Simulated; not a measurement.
# AlNa3I6, r2SCAN: a self-consistent calculation at fixed positions

Program: an electronic-structure code (development build), plane waves with its own PAW datasets. The cell is a known structure type with other elements put in, then strained and with its atoms displaced. It was generated, and needn't be a real material.

## Input

Lengths are in Å, energies in eV and positions fractional. Keys for the starting density, mixing and convergence are left out.

```yaml
crystal:
  lattice:
    - [-0.018685, 7.329628, 0.013118]
    - [3.691146, -3.664887, 5.160479]
    - [3.704021, 3.646181, -5.182809]
  atoms:
    - { symbol: Al, position: [0.055508, 0.040235, 0.020383] }
    - { symbol: Na, position: [0.538363, 0.510999, 0.500671] }
    - { symbol: Na, position: [0.71608, 0.202794, 0.779692] }
    - { symbol: Na, position: [0.214905, 0.732941, 0.276766] }
    - { symbol: I, position: [0.221707, 0.204359, 0.726212] }
    - { symbol: I, position: [0.815368, 0.814573, 0.193591] }
    - { symbol: I, position: [0.234659, 0.241451, 0.240574] }
    - { symbol: I, position: [0.796265, 0.771635, 0.720769] }
    - { symbol: I, position: [0.762786, 0.245473, 0.267283] }
    - { symbol: I, position: [0.255423, 0.79563, 0.739586] }
kpoints:
  mp_grid: { grid: [3, 3, 3], shift: [0.0, 0.5, 0.0] }
magnetization:
  spin_polarized: false
scf:
  occupations: { method: fermi_dirac }
  lower_state_search: "off"
hamiltonian:
  pseudopotentials: { kind: paw }
  xc: r2scan
basis:
  ecutwfc: 500
```

## Result

- Free energy: -50175.2788 eV per cell, -5017.5279 eV per atom (its zero depends on the PAW datasets)
- Energy extrapolated to zero smearing: -50175.2787 eV per cell
- Valence electrons: 132
- k-points at the start of the run: 14
- Spin: not polarised

Electrons near each atom are the smooth valence density's integral over a sphere (radii in Å: Al 1.40, Na 1.40, I 1.40). The spheres may overlap, only waves up to 11 Å⁻¹ are summed, and the values aren't ionic charges.

| Atom | Electrons |
|---|---|
| Al 1 | 3.77 |
| Na 2 | 8.66 |
| Na 3 | 8.11 |
| Na 4 | 8.11 |
| I 5 | 15.33 |
| I 6 | 15.51 |
| I 7 | 15.50 |
| I 8 | 15.32 |
| I 9 | 15.31 |
| I 10 | 15.36 |

Long-wave Fourier components of the smooth valence density, as its integral over the cell times exp(-iG·r), in electrons:

| h k l | d, Å | Re | Im |
|---|---|---|---|
| 0 0 1 | 6.035 | -7.50 | 0.48 |
| 0 1 0 | 6.001 | 12.6 | -0.83 |
| 1 0 0 | 5.993 | 8.79 | -0.15 |
| 1 -1 1 | 5.973 | 5.44 | 2.76 |
| 1 -1 0 | 5.219 | 22.4 | -6.93 |
| 1 0 1 | 5.193 | 20.9 | -2.55 |
| 0 1 -1 | 5.178 | 25.6 | -6.16 |
| 0 1 1 | 3.697 | -2.50 | 5.43 |
| 1 0 -1 | 3.688 | -0.84 | 7.42 |
| 1 -1 2 | 3.670 | -0.71 | -20.2 |
| 2 -1 1 | 3.665 | -1.18 | -0.02 |
| 1 1 0 | 3.663 | 2.21 | 5.19 |
| 1 -2 1 | 3.663 | 3.10 | -12.4 |
| 1 -1 -1 | 3.158 | -8.94 | 1.50 |

This state isn't known to be the ground state.
